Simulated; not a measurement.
# Ge4Cu2Fe4, PBE: a self-consistent calculation at fixed positions

Program: an electronic-structure code (development build), plane waves with its own PAW datasets. The cell is a slab in vacuum. It was generated, and needn't be a real material.

## Input

Lengths are in Å, energies in eV and positions fractional. Keys for the starting density, mixing and convergence are left out.

```yaml
crystal:
  lattice:
    - [4.076131, 0.0, 0.0]
    - [0.033533, -5.152629, 0.0]
    - [0.0, 0.0, 22.65108463]
  atoms:
    - { symbol: Ge, position: [0.501031, 0.254585, 0.37525797] }
    - { symbol: Ge, position: [0.497467, 0.754765, 0.49534939] }
    - { symbol: Cu, position: [0.007364, 0.007215, 0.42896315] }
    - { symbol: Cu, position: [0.00307, 0.506941, 0.43362671] }
    - { symbol: Fe, position: [0.484311, 0.247508, 0.47722349] }
    - { symbol: Fe, position: [0.496788, 0.755737, 0.38484149] }
    - { symbol: Fe, position: [0.485987, 0.006589, 0.58536767] }
    - { symbol: Fe, position: [0.495884, 0.491817, 0.58477544] }
    - { symbol: Ge, position: [0.988158, 0.268893, 0.54965025] }
    - { symbol: Ge, position: [0.990311, 0.742417, 0.62474203] }
kpoints:
  mp_grid: { grid: [5, 4, 1], shift: [0.5, 0.0, 0.0] }
magnetization:
  spin_polarized: false
scf:
  occupations: { method: fermi_dirac }
  lower_state_search: "off"
hamiltonian:
  pseudopotentials: { kind: paw }
  xc: pbe
efield:
  axis: 3
  dipole_correction: true
  amplitude: -0.243
basis:
  ecutwfc: 420
```

## Result

- Free energy: -48347.2376 eV per cell, -4834.7238 eV per atom (its zero depends on the PAW datasets)
- Energy extrapolated to zero smearing: -48346.9667 eV per cell
- Valence electrons: 158
- k-points at the start of the run: 11
- Spin: not polarised

Electrons near each atom are the smooth valence density's integral over a sphere (radii in Å: Ge 1.40, Cu 1.40, Fe 1.40). The spheres may overlap, only waves up to 11 Å⁻¹ are summed, and the values aren't ionic charges.

| Atom | Electrons |
|---|---|
| Ge 1 | 12.90 |
| Ge 2 | 12.97 |
| Cu 3 | 18.57 |
| Cu 4 | 18.54 |
| Fe 5 | 15.86 |
| Fe 6 | 15.44 |
| Fe 7 | 15.69 |
| Fe 8 | 15.78 |
| Ge 9 | 12.97 |
| Ge 10 | 12.74 |

Long-wave Fourier components of the smooth valence density, as its integral over the cell times exp(-iG·r), in electrons:

| h k l | d, Å | Re | Im |
|---|---|---|---|
| 0 0 1 | 22.651 | -136 | -8.51 |
| 0 0 2 | 11.325 | 80.6 | 13.6 |
| 0 0 3 | 7.550 | -16.5 | -14.0 |
| 0 0 4 | 5.663 | -31.2 | 11.2 |
| 0 1 0 | 5.153 | -1.25 | -1.39 |
| 0 1 1 | 5.024 | -3.71 | 2.55 |
| 0 1 -1 | 5.024 | 6.25 | 5.32 |
| 0 1 2 | 4.690 | 3.77 | -7.64 |
| 0 1 -2 | 4.690 | -6.45 | -12.0 |
| 0 0 5 | 4.530 | 49.6 | -8.24 |
| 0 1 3 | 4.256 | 2.06 | 12.8 |
| 0 1 -3 | 4.256 | 0.85 | 17.1 |
| 1 0 0 | 4.076 | -20.1 | -2.73 |
| 1 0 1 | 4.012 | 15.7 | 5.54 |

This state isn't known to be the ground state.
